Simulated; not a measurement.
# Ga4Cl4Te4, a composed functional: a self-consistent calculation at fixed positions

Program: an electronic-structure code (development build), plane waves with its own PAW datasets. The cell is strained, with displaced atoms. It was generated, and needn't be a real material.

## Input

Lengths are in Å, energies in eV and positions fractional. Keys for the starting density, mixing and convergence are left out.

```yaml
crystal:
  lattice:
    - [5.72297, -0.003732, 0.003218]
    - [-0.009225, 14.126216, 0.011964]
    - [0.002244, 0.003376, 3.985488]
  atoms:
    - { symbol: Ga, position: [0.995972, 0.312749, 0.065868] }
    - { symbol: Ga, position: [0.989256, 0.692377, 0.969256] }
    - { symbol: Ga, position: [0.526441, 0.195465, 0.529979] }
    - { symbol: Ga, position: [0.473852, 0.819316, 0.558234] }
    - { symbol: Cl, position: [0.261112, 0.423131, 0.995739] }
    - { symbol: Cl, position: [0.7528, 0.568438, 0.996682] }
    - { symbol: Cl, position: [0.741486, 0.082304, 0.489114] }
    - { symbol: Cl, position: [0.216536, 0.917205, 0.467748] }
    - { symbol: Te, position: [0.2423, 0.157793, 0.035071] }
    - { symbol: Te, position: [0.76285, 0.840136, 0.978237] }
    - { symbol: Te, position: [0.768482, 0.350997, 0.504228] }
    - { symbol: Te, position: [0.245966, 0.645954, 0.50421] }
kpoints:
  mp_grid: { grid: [3, 2, 5], shift: [0.0, 0.5, 0.0] }
magnetization:
  spin_polarized: false
scf:
  occupations: { method: fermi_dirac }
  lower_state_search: "off"
hamiltonian:
  pseudopotentials: { kind: paw }
  xc: { exchange: r2scan, correlation: pbe }
basis:
  ecutwfc: 500
```

## Result

- Free energy: -47479.4245 eV per cell, -3956.6187 eV per atom (its zero depends on the PAW datasets)
- Energy extrapolated to zero smearing: -47479.4245 eV per cell
- Valence electrons: 144
- k-points at the start of the run: 15
- Spin: not polarised

Electrons near each atom are the smooth valence density's integral over a sphere (radii in Å: Ga 1.40, Cl 1.28, Te 1.40). The spheres may overlap, only waves up to 11 Å⁻¹ are summed, and the values aren't ionic charges.

| Atom | Electrons |
|---|---|
| Ga 1 | 12.45 |
| Ga 2 | 12.33 |
| Ga 3 | 12.40 |
| Ga 4 | 12.34 |
| Cl 5 | 6.28 |
| Cl 6 | 6.27 |
| Cl 7 | 6.39 |
| Cl 8 | 6.35 |
| Te 9 | 14.21 |
| Te 10 | 14.30 |
| Te 11 | 14.36 |
| Te 12 | 14.16 |

Long-wave Fourier components of the smooth valence density, as its integral over the cell times exp(-iG·r), in electrons:

| h k l | d, Å | Re | Im |
|---|---|---|---|
| 0 1 0 | 14.126 | -2.00 | -0.67 |
| 0 2 0 | 7.063 | -39.8 | 2.16 |
| 1 0 0 | 5.723 | 4.51 | 1.07 |
| 1 -1 0 | 5.307 | -18.1 | -1.33 |
| 1 1 0 | 5.302 | -13.4 | 0.41 |
| 0 3 0 | 4.709 | -3.41 | 1.82 |
| 1 -2 0 | 4.449 | 24.4 | -2.44 |
| 1 2 0 | 4.444 | -27.3 | 0.21 |
| 0 0 1 | 3.986 | -0.42 | 2.05 |
| 0 1 1 | 3.837 | -15.1 | 2.60 |
| 0 1 -1 | 3.834 | 5.11 | 0.80 |
| 1 -3 0 | 3.639 | 32.2 | 2.46 |
| 1 3 0 | 3.634 | 39.0 | -1.63 |
| 0 4 0 | 3.531 | -36.8 | -1.47 |

This state isn't known to be the ground state.
